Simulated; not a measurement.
# Sr2O2I2, a composed functional: a self-consistent calculation at fixed positions

Program: an electronic-structure code (development build), plane waves with its own PAW datasets. The cell is a known structure type with other elements put in, then strained and with its atoms displaced. It was generated, and needn't be a real material.

## Input

Lengths are in Å, energies in eV and positions fractional. Keys for the starting density, mixing and convergence are left out.

```yaml
crystal:
  lattice:
    - [4.10795, 0.018709, 0.018337]
    - [0.018709, 4.117106, -0.027038]
    - [0.040382, -0.059543, 9.005779]
  atoms:
    - { symbol: Sr, position: [0.985573, 0.485812, 0.116773] }
    - { symbol: Sr, position: [0.441412, 0.993397, 0.877687] }
    - { symbol: O, position: [0.995961, 0.001306, 0.010578] }
    - { symbol: O, position: [0.523463, 0.510162, 0.991351] }
    - { symbol: I, position: [0.98841, 0.542155, 0.664611] }
    - { symbol: I, position: [0.499627, 0.005003, 0.336143] }
kpoints:
  mp_grid: { grid: [5, 5, 2], shift: [0.0, 0.5, 0.5] }
magnetization:
  spin_polarized: false
scf:
  occupations: { method: gaussian, width: 0.0111 }
  lower_state_search: "off"
hamiltonian:
  pseudopotentials: { kind: paw }
  xc: { exchange: r2scan, correlation: pbe }
basis:
  ecutwfc: 500
```

## Result

- Free energy: -23306.2891 eV per cell, -3884.3815 eV per atom (its zero depends on the PAW datasets)
- Energy extrapolated to zero smearing: -23306.2883 eV per cell
- Valence electrons: 66
- k-points at the start of the run: 25
- Spin: not polarised

Electrons near each atom are the smooth valence density's integral over a sphere (radii in Å: Sr 1.40, O 0.95, I 1.40). The spheres may overlap, only waves up to 11 Å⁻¹ are summed, and the values aren't ionic charges.

| Atom | Electrons |
|---|---|
| Sr 1 | 8.32 |
| Sr 2 | 8.29 |
| O 3 | 5.66 |
| O 4 | 5.64 |
| I 5 | 15.05 |
| I 6 | 15.02 |

Long-wave Fourier components of the smooth valence density, as its integral over the cell times exp(-iG·r), in electrons:

| h k l | d, Å | Re | Im |
|---|---|---|---|
| 0 0 1 | 9.005 | 8.53 | 0.19 |
| 0 0 2 | 4.503 | -0.69 | -0.06 |
| 0 1 0 | 4.117 | 0.46 | 2.91 |
| 1 0 0 | 4.108 | 0.43 | 0.10 |
| 0 1 -1 | 3.763 | 3.19 | 11.5 |
| 1 0 1 | 3.750 | 1.55 | 11.5 |
| 0 1 1 | 3.725 | -3.91 | -14.0 |
| 1 0 -1 | 3.724 | -0.49 | -12.8 |
| 0 1 -2 | 3.058 | -2.40 | -27.1 |
| 1 0 2 | 3.048 | 3.07 | -27.9 |
| 1 0 -2 | 3.021 | -2.44 | 28.6 |
| 0 1 2 | 3.018 | 1.56 | 24.9 |
| 0 0 3 | 3.002 | 23.1 | -0.63 |
| 1 1 0 | 2.921 | -19.2 | -1.29 |

This state isn't known to be the ground state.
